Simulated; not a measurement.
# Tb4Ge4Al2, r2SCAN: a self-consistent calculation at fixed positions

Program: an electronic-structure code (development build), plane waves with its own PAW datasets. The cell is a known structure type with other elements put in, then strained and with its atoms displaced. It was generated, and needn't be a real material.

## Input

Lengths are in Å, energies in eV and positions fractional. Keys for the starting density, mixing and convergence are left out.

```yaml
crystal:
  lattice:
    - [7.30254, -0.215261, 0.070031]
    - [-0.215261, 6.897237, -0.085155]
    - [0.042813, -0.052059, 4.284645]
  atoms:
    - { symbol: Tb, position: [0.161357, 0.708147, 0.490998] }
    - { symbol: Tb, position: [0.309408, 0.170717, 0.469995] }
    - { symbol: Tb, position: [0.833218, 0.292641, 0.499629] }
    - { symbol: Tb, position: [0.709747, 0.833654, 0.537707] }
    - { symbol: Ge, position: [0.597647, 0.103793, 0.007541] }
    - { symbol: Ge, position: [0.856297, 0.625131, 0.01612] }
    - { symbol: Ge, position: [0.386084, 0.901207, 0.977423] }
    - { symbol: Ge, position: [0.121115, 0.378646, 0.015922] }
    - { symbol: Al, position: [0.005677, 0.008356, 0.980103] }
    - { symbol: Al, position: [0.513477, 0.511651, 0.991121] }
kpoints:
  mp_grid: { grid: [3, 3, 4], shift: [0.5, 0.0, 0.0] }
magnetization:
  spin_polarized: false
scf:
  occupations: { method: fermi_dirac }
  lower_state_search: standard
hamiltonian:
  pseudopotentials: { kind: paw }
  xc: r2scan
basis:
  ecutwfc: 500
```

## Result

- Free energy: -58103.1574 eV per cell, -5810.3157 eV per atom (its zero depends on the PAW datasets)
- Energy extrapolated to zero smearing: -58102.9087 eV per cell
- Valence electrons: 138
- k-points at the start of the run: 19
- Spin: not polarised

Electrons near each atom are the smooth valence density's integral over a sphere (radii in Å: Tb 1.40, Ge 1.40, Al 1.40). The spheres may overlap, only waves up to 11 Å⁻¹ are summed, and the values aren't ionic charges.

| Atom | Electrons |
|---|---|
| Tb 1 | 16.83 |
| Tb 2 | 16.87 |
| Tb 3 | 16.85 |
| Tb 4 | 16.91 |
| Ge 5 | 13.57 |
| Ge 6 | 13.18 |
| Ge 7 | 13.57 |
| Ge 8 | 13.12 |
| Al 9 | 2.02 |
| Al 10 | 1.84 |

Long-wave Fourier components of the smooth valence density, as its integral over the cell times exp(-iG·r), in electrons:

| h k l | d, Å | Re | Im |
|---|---|---|---|
| 1 0 0 | 7.291 | 4.12 | 1.25 |
| 0 1 0 | 6.886 | 10.1 | -0.28 |
| 1 -1 0 | 5.164 | -28.7 | -3.12 |
| 1 1 0 | 4.862 | -35.7 | 0.47 |
| 0 0 1 | 4.283 | -8.84 | -1.14 |
| 1 0 1 | 3.723 | -12.8 | -2.76 |
| 0 1 -1 | 3.676 | 1.60 | -2.90 |
| 1 0 -1 | 3.664 | -3.54 | 2.07 |
| 2 0 0 | 3.646 | -28.7 | 2.15 |
| 0 1 1 | 3.599 | -9.10 | 3.18 |
| 0 2 0 | 3.443 | -27.0 | 0.05 |
| 1 -1 1 | 3.348 | -14.8 | 0.45 |
| 2 -1 0 | 3.305 | -9.14 | 6.11 |
| 1 -1 -1 | 3.248 | -6.92 | -0.34 |

This state isn't known to be the ground state.
